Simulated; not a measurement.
# Ge2BLi4, a composed functional: a self-consistent calculation at fixed positions

Program: an electronic-structure code (development build), plane waves with its own PAW datasets. The cell is strained, with displaced atoms. It was generated, and needn't be a real material.

## Input

Lengths are in Å, energies in eV and positions fractional. Keys for the starting density, mixing and convergence are left out.

```yaml
crystal:
  lattice:
    - [4.481192, 0.038303, 0.007958]
    - [-2.207425, 3.721371, -0.010147]
    - [-2.218644, 1.217938, 6.17346]
  atoms:
    - { symbol: Ge, position: [0.40024, 0.594247, 0.23708] }
    - { symbol: Ge, position: [0.255385, 0.713594, 0.802363] }
    - { symbol: B, position: [0.099887, 0.853605, 0.371977] }
    - { symbol: Li, position: [0.831861, 0.163738, 0.504343] }
    - { symbol: Li, position: [0.696862, 0.301199, 0.094252] }
    - { symbol: Li, position: [0.00236, 0.012308, 0.001827] }
    - { symbol: Li, position: [0.538385, 0.437302, 0.620601] }
kpoints:
  mp_grid: { grid: [5, 5, 3], shift: [0.0, 0.5, 0.0] }
magnetization:
  spin_polarized: false
scf:
  occupations: { method: fermi_dirac, width: 0.0128 }
  lower_state_search: "off"
hamiltonian:
  pseudopotentials: { kind: paw }
  xc: { exchange: r2scan, correlation: pbe }
basis:
  ecutwfc: 500
```

## Result

- Free energy: -9580.7708 eV per cell, -1368.6815 eV per atom (its zero depends on the PAW datasets)
- Energy extrapolated to zero smearing: -9580.7703 eV per cell
- Valence electrons: 43
- k-points at the start of the run: 38
- Spin: not polarised

Electrons near each atom are the smooth valence density's integral over a sphere (radii in Å: Ge 1.40, B 1.15, Li 1.40). The spheres may overlap, only waves up to 11 Å⁻¹ are summed, and the values aren't ionic charges.

| Atom | Electrons |
|---|---|
| Ge 1 | 12.88 |
| Ge 2 | 12.84 |
| B 3 | 2.25 |
| Li 4 | 2.62 |
| Li 5 | 2.71 |
| Li 6 | 2.81 |
| Li 7 | 2.80 |

Long-wave Fourier components of the smooth valence density, as its integral over the cell times exp(-iG·r), in electrons:

| h k l | d, Å | Re | Im |
|---|---|---|---|
| 0 0 1 | 6.179 | 3.69 | -1.91 |
| 1 0 0 | 3.793 | -7.30 | -14.2 |
| 1 -1 -1 | 3.733 | -8.86 | 12.8 |
| 0 1 0 | 3.668 | -9.73 | 13.2 |
| 1 0 -1 | 3.572 | -3.64 | -10.0 |
| 1 -1 0 | 3.534 | -5.42 | 10.4 |
| 0 1 1 | 3.465 | -3.67 | 8.14 |
| 0 0 2 | 3.090 | -13.1 | 2.20 |
| 1 0 1 | 2.974 | 3.84 | 2.25 |
| 1 -1 -2 | 2.938 | 5.36 | -3.28 |
| 0 1 -1 | 2.915 | 2.93 | -1.25 |
| 1 0 -2 | 2.677 | 2.45 | 10.5 |
| 1 -1 1 | 2.665 | 3.41 | -8.97 |
| 0 1 2 | 2.629 | 3.65 | -11.5 |

This state isn't known to be the ground state.
